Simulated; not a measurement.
# PSc, PBE: a self-consistent calculation at fixed positions

Program: an electronic-structure code (development build), plane waves with its own PAW datasets. The cell matches entry 2310238 of the Crystallography Open Database, at 1.009 times its volume per atom.

## Input

Lengths are in Å, energies in eV and positions fractional. Keys for the starting density, mixing and convergence are left out.

```yaml
crystal:
  lattice:
    - [0.0, 2.663592, 2.663592]
    - [2.663592, 0.0, 2.663592]
    - [2.663592, 2.663592, 0.0]
  atoms:
    - { symbol: P, position: [0.5, 0.5, 0.5] }
    - { symbol: Sc, position: [0.0, 0.0, 0.0] }
kpoints:
  mp_grid: { grid: [6, 6, 6], shift: [0.0, 0.0, 0.0] }
magnetization:
  spin_polarized: false
scf:
  occupations: { method: fermi_dirac }
  lower_state_search: "off"
hamiltonian:
  pseudopotentials: { kind: paw }
  xc: pbe
basis:
  ecutwfc: 420
```

## Result

- Free energy: -2894.5307 eV per cell, -1447.2653 eV per atom (its zero depends on the PAW datasets)
- Energy extrapolated to zero smearing: -2894.5246 eV per cell
- Valence electrons: 16
- k-points at the start of the run: 16
- Spin: not polarised

Electrons near each atom are the smooth valence density's integral over a sphere (radii in Å: P 1.39, Sc 1.40). The spheres may overlap, only waves up to 11 Å⁻¹ are summed, and the values aren't ionic charges.

| Atom | Electrons |
|---|---|
| P 1 | 4.66 |
| Sc 2 | 9.59 |

Long-wave Fourier components of the smooth valence density, as its integral over the cell times exp(-iG·r), in electrons:

| h k l | d, Å | Re | Im |
|---|---|---|---|
| 0 0 1 | 3.076 | 4.49 | 0.00 |
| 0 1 0 | 3.076 | 4.49 | 0.00 |
| 1 0 0 | 3.076 | 4.49 | 0.00 |
| 1 1 1 | 3.076 | 4.49 | 0.00 |
| 0 1 1 | 2.664 | 6.99 | 0.00 |
| 1 0 1 | 2.664 | 6.99 | 0.00 |
| 1 1 0 | 2.664 | 6.99 | 0.00 |
| 1 2 1 | 1.883 | 3.87 | 0.00 |
| 2 1 1 | 1.883 | 3.87 | 0.00 |
| 0 1 -1 | 1.883 | 3.87 | 0.00 |
| 1 0 -1 | 1.883 | 3.87 | 0.00 |
| 1 1 2 | 1.883 | 3.87 | 0.00 |
| 1 -1 0 | 1.883 | 3.87 | 0.00 |
| 0 1 2 | 1.606 | 2.98 | 0.00 |

This state isn't known to be the ground state.
